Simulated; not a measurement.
# ScP2O8Zr, r2SCAN: a self-consistent calculation at fixed positions

Program: an electronic-structure code (development build), plane waves with its own PAW datasets. The cell is a known structure type with other elements put in, at an estimated volume. It was generated, and needn't be a real material.

## Input

Lengths are in Å, energies in eV and positions fractional. Keys for the starting density, mixing and convergence are left out.

```yaml
crystal:
  lattice:
    - [4.992804, 0.0, 0.0]
    - [-2.496402, 4.323895, 0.0]
    - [0.0, 0.0, 7.484179]
  atoms:
    - { symbol: Sc, position: [0.0, 0.0, 0.0] }
    - { symbol: P, position: [0.3333, 0.6667, 0.732] }
    - { symbol: P, position: [0.6667, 0.3333, 0.268] }
    - { symbol: O, position: [0.3333, 0.6667, 0.9298] }
    - { symbol: O, position: [0.6667, 0.3333, 0.0702] }
    - { symbol: Zr, position: [0.0, 0.0, 0.5] }
    - { symbol: O, position: [0.1745, 0.349, 0.6655] }
    - { symbol: O, position: [0.651, 0.8255, 0.6655] }
    - { symbol: O, position: [0.1745, 0.8255, 0.6655] }
    - { symbol: O, position: [0.349, 0.1745, 0.3345] }
    - { symbol: O, position: [0.8255, 0.651, 0.3345] }
    - { symbol: O, position: [0.8255, 0.1745, 0.3345] }
kpoints:
  mp_grid: { grid: [4, 4, 3], shift: [0.0, 0.0, 0.5] }
magnetization:
  spin_polarized: false
scf:
  occupations: { method: gaussian, width: 0.0185 }
  lower_state_search: "off"
hamiltonian:
  pseudopotentials: { kind: paw }
  xc: r2scan
basis:
  ecutwfc: 500
```

## Result

- Free energy: -12411.2668 eV per cell, -1034.2722 eV per atom (its zero depends on the PAW datasets)
- Energy extrapolated to zero smearing: -12411.2645 eV per cell
- Valence electrons: 81
- k-points at the start of the run: 17
- Spin: not polarised

Electrons near each atom are the smooth valence density's integral over a sphere (radii in Å: Sc 1.40, P 1.39, O 0.95, Zr 1.40). The spheres may overlap, only waves up to 11 Å⁻¹ are summed, and the values aren't ionic charges.

| Atom | Electrons |
|---|---|
| Sc 1 | 9.05 |
| P 2 | 11.41 |
| P 3 | 11.41 |
| O 4 | 5.95 |
| O 5 | 5.95 |
| Zr 6 | 11.15 |
| O 7 | 6.13 |
| O 8 | 6.13 |
| O 9 | 6.13 |
| O 10 | 6.13 |
| O 11 | 6.13 |
| O 12 | 6.13 |

Long-wave Fourier components of the smooth valence density, as its integral over the cell times exp(-iG·r), in electrons:

| h k l | d, Å | Re | Im |
|---|---|---|---|
| 0 0 1 | 7.484 | -8.62 | 0.00 |
| 1 -1 0 | 4.324 | 11.3 | 0.00 |
| 0 1 0 | 4.324 | 11.3 | 0.00 |
| 1 0 0 | 4.324 | 11.3 | 0.00 |
| 1 -1 1 | 3.744 | -22.1 | 0.00 |
| 1 -1 -1 | 3.744 | 10.0 | 0.00 |
| 0 1 1 | 3.744 | -22.1 | 0.00 |
| 0 1 -1 | 3.744 | 10.0 | 0.00 |
| 1 0 1 | 3.744 | 10.0 | 0.00 |
| 1 0 -1 | 3.744 | -22.1 | 0.00 |
| 0 0 2 | 3.742 | 1.77 | 0.00 |
| 1 -1 2 | 2.830 | 10.6 | 0.00 |
| 1 -1 -2 | 2.830 | 6.49 | 0.00 |
| 0 1 2 | 2.830 | 10.6 | 0.00 |

This state isn't known to be the ground state.
